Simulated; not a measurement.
# Ta4O10, a composed functional: a self-consistent calculation at fixed positions

Program: an electronic-structure code (development build), plane waves with its own PAW datasets. The cell is strained, with displaced atoms. It was generated, and needn't be a real material.

## Input

Lengths are in Å, energies in eV and positions fractional. Keys for the starting density, mixing and convergence are left out.

```yaml
crystal:
  lattice:
    - [6.47453412, 2.45258512, -0.05907076]
    - [6.49049267, -2.4946221, -0.03053817]
    - [1.41864253, 0.02701439, -5.38795028]
  atoms:
    - { symbol: Ta, position: [0.39458541, 0.87874629, 0.74939351] }
    - { symbol: Ta, position: [0.11057081, 0.60628172, 0.75371961] }
    - { symbol: Ta, position: [0.61358023, 0.10394816, 0.25109071] }
    - { symbol: Ta, position: [0.89604743, 0.38507097, 0.23372389] }
    - { symbol: O, position: [0.10563125, 0.8860836, 0.76209263] }
    - { symbol: O, position: [0.890758, 0.10896416, 0.24020292] }
    - { symbol: O, position: [0.44736767, 0.32844272, 0.01269912] }
    - { symbol: O, position: [0.66778828, 0.55973703, 0.48866525] }
    - { symbol: O, position: [0.56480734, 0.65899215, 0.99702249] }
    - { symbol: O, position: [0.32887564, 0.44945144, 0.49762787] }
    - { symbol: O, position: [0.72181797, 0.86780235, 0.63455155] }
    - { symbol: O, position: [0.13187701, 0.26199118, 0.84740476] }
    - { symbol: O, position: [0.28261218, 0.11605535, 0.34752287] }
    - { symbol: O, position: [0.8744499, 0.73752672, 0.13749895] }
kpoints:
  mp_grid: { grid: [4, 4, 4], shift: [0.0, 0.5, 0.0] }
magnetization:
  spin_polarized: false
scf:
  occupations: { method: fermi_dirac, width: 0.0438 }
  lower_state_search: "off"
hamiltonian:
  pseudopotentials: { kind: paw }
  xc: { exchange: { b88: 0.29, pbe: 0.71 }, correlation: lyp }
basis:
  ecutwfc: 420
```

## Result

- Free energy: -45420.3216 eV per cell, -3244.3087 eV per atom (its zero depends on the PAW datasets)
- Energy extrapolated to zero smearing: -45420.3216 eV per cell
- Valence electrons: 112
- k-points at the start of the run: 32
- Spin: not polarised

Electrons near each atom are the smooth valence density's integral over a sphere (radii in Å: Ta 1.40, O 0.95). The spheres may overlap, only waves up to 11 Å⁻¹ are summed, and the values aren't ionic charges.

| Atom | Electrons |
|---|---|
| Ta 1 | 12.38 |
| Ta 2 | 12.26 |
| Ta 3 | 12.68 |
| Ta 4 | 12.18 |
| O 5 | 5.79 |
| O 6 | 5.80 |
| O 7 | 6.03 |
| O 8 | 5.94 |
| O 9 | 6.00 |
| O 10 | 5.97 |
| O 11 | 5.78 |
| O 12 | 5.80 |
| O 13 | 5.77 |
| O 14 | 5.82 |

Long-wave Fourier components of the smooth valence density, as its integral over the cell times exp(-iG·r), in electrons:

| h k l | d, Å | Re | Im |
|---|---|---|---|
| 1 1 0 | 6.257 | -11.0 | -0.02 |
| 0 0 1 | 5.378 | 1.79 | -0.88 |
| 1 1 1 | 4.736 | 1.72 | -0.35 |
| 0 1 0 | 4.615 | -0.56 | 0.96 |
| 1 0 0 | 4.586 | -1.23 | 0.39 |
| 1 0 1 | 3.689 | 26.2 | 0.90 |
| 0 1 1 | 3.660 | -25.0 | -1.92 |
| 1 1 -1 | 3.636 | 0.30 | -0.32 |
| 0 1 -1 | 3.363 | 22.1 | 0.00 |
| 1 0 -1 | 3.319 | -19.9 | 0.02 |
| 1 2 0 | 3.204 | 1.75 | 0.16 |
| 2 1 0 | 3.175 | 3.16 | 0.30 |
| 2 2 0 | 3.129 | -28.0 | 0.09 |
| 2 2 1 | 3.076 | -1.22 | 0.84 |

This state isn't known to be the ground state.
